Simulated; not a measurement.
# Rh2Ge2Sm, PBE: a self-consistent calculation at fixed positions

Program: an electronic-structure code (development build), plane waves with its own PAW datasets. The cell matches entry 1537994 of the Crystallography Open Database, at 1.031 times its volume per atom.

## Input

Lengths are in Å, energies in eV and positions fractional. Keys for the starting density, mixing and convergence are left out.

```yaml
crystal:
  lattice:
    - [-2.08419757, 2.08419757, 5.23827649]
    - [2.08419757, -2.08419757, 5.23827649]
    - [2.08419757, 2.08419757, -5.23827649]
  atoms:
    - { symbol: Rh, position: [0.75, 0.25, 0.5], spin: 1, spin_axis: [0.34675, 0.34675, -0.87151] }
    - { symbol: Rh, position: [0.25, 0.75, 0.5], spin: -1, spin_axis: [0.34675, 0.34675, -0.87151] }
    - { symbol: Ge, position: [0.375, 0.375, 0.0] }
    - { symbol: Ge, position: [0.625, 0.625, 0.0] }
    - { symbol: Sm, position: [0.0, 0.0, 0.0], spin: 5, spin_axis: [0.34675, 0.34675, -0.87151] }
kpoints:
  mp_grid: { grid: [5, 5, 6], shift: [0.0, 0.0, 0.0] }
magnetization:
  noncollinear: true
  spin_orbit: false
scf:
  occupations: { method: methfessel_paxton, width: 0.1095 }
hamiltonian:
  pseudopotentials: { kind: paw }
  xc: pbe
basis:
  ecutwfc: 420
```

## Result

- Free energy: -29644.4544 eV per cell, -5928.8909 eV per atom (its zero depends on the PAW datasets)
- Energy extrapolated to zero smearing: -29644.4521 eV per cell
- Valence electrons: 78
- k-points at the start of the run: 150 (the crystal's symmetry wasn't imposed)
- Spin: spinor wavefunctions
- Total spin moment of the cell: about (2.0, 2.0, -5.1) μB

Electrons near each atom are the smooth valence density's integral over a sphere (radii in Å: Rh 1.40, Ge 1.40, Sm 1.40). The spheres may overlap, only waves up to 11 Å⁻¹ are summed, and the values aren't ionic charges. The spin moments are the program's own, under a smooth weight round each atom that overlaps its neighbours', so an atom can show some of a neighbour's spin and they needn't add up to the total.

| Atom | Electrons | Spin moment (x, y, z), μB |
|---|---|---|
| Rh 1 | 16.46 | 0.00, 0.00, 0.00 |
| Rh 2 | 16.46 | 0.00, 0.00, 0.00 |
| Ge 3 | 13.38 | 0.00, 0.00, 0.00 |
| Ge 4 | 13.38 | 0.00, 0.00, 0.00 |
| Sm 5 | 13.73 | 1.82, 1.82, -4.58 |

Long-wave Fourier components of the smooth valence density, as its integral over the cell times exp(-iG·r), in electrons:

| h k l | d, Å | Re | Im |
|---|---|---|---|
| 1 1 -1 | 5.238 | -16.3 | 0.00 |
| 0 1 0 | 3.873 | -4.77 | 0.00 |
| 0 1 -1 | 3.873 | -4.77 | 0.00 |
| 1 0 0 | 3.873 | -4.77 | 0.00 |
| 1 0 -1 | 3.873 | -4.77 | 0.00 |
| 0 0 1 | 2.947 | 6.56 | 0.00 |
| 1 -1 0 | 2.947 | 6.57 | 0.00 |
| 1 2 -2 | 2.677 | 20.5 | 0.00 |
| 1 2 -1 | 2.677 | 20.5 | 0.00 |
| 2 1 -2 | 2.677 | 20.5 | 0.00 |
| 2 1 -1 | 2.677 | 20.5 | 0.00 |
| 2 2 -2 | 2.619 | 8.41 | 0.00 |
| 0 2 -1 | 2.569 | 25.8 | 0.00 |
| 1 1 0 | 2.569 | 25.8 | 0.00 |

This state isn't known to be the ground state. An open f shell has many self-consistent states, and a run often ends in a higher one.
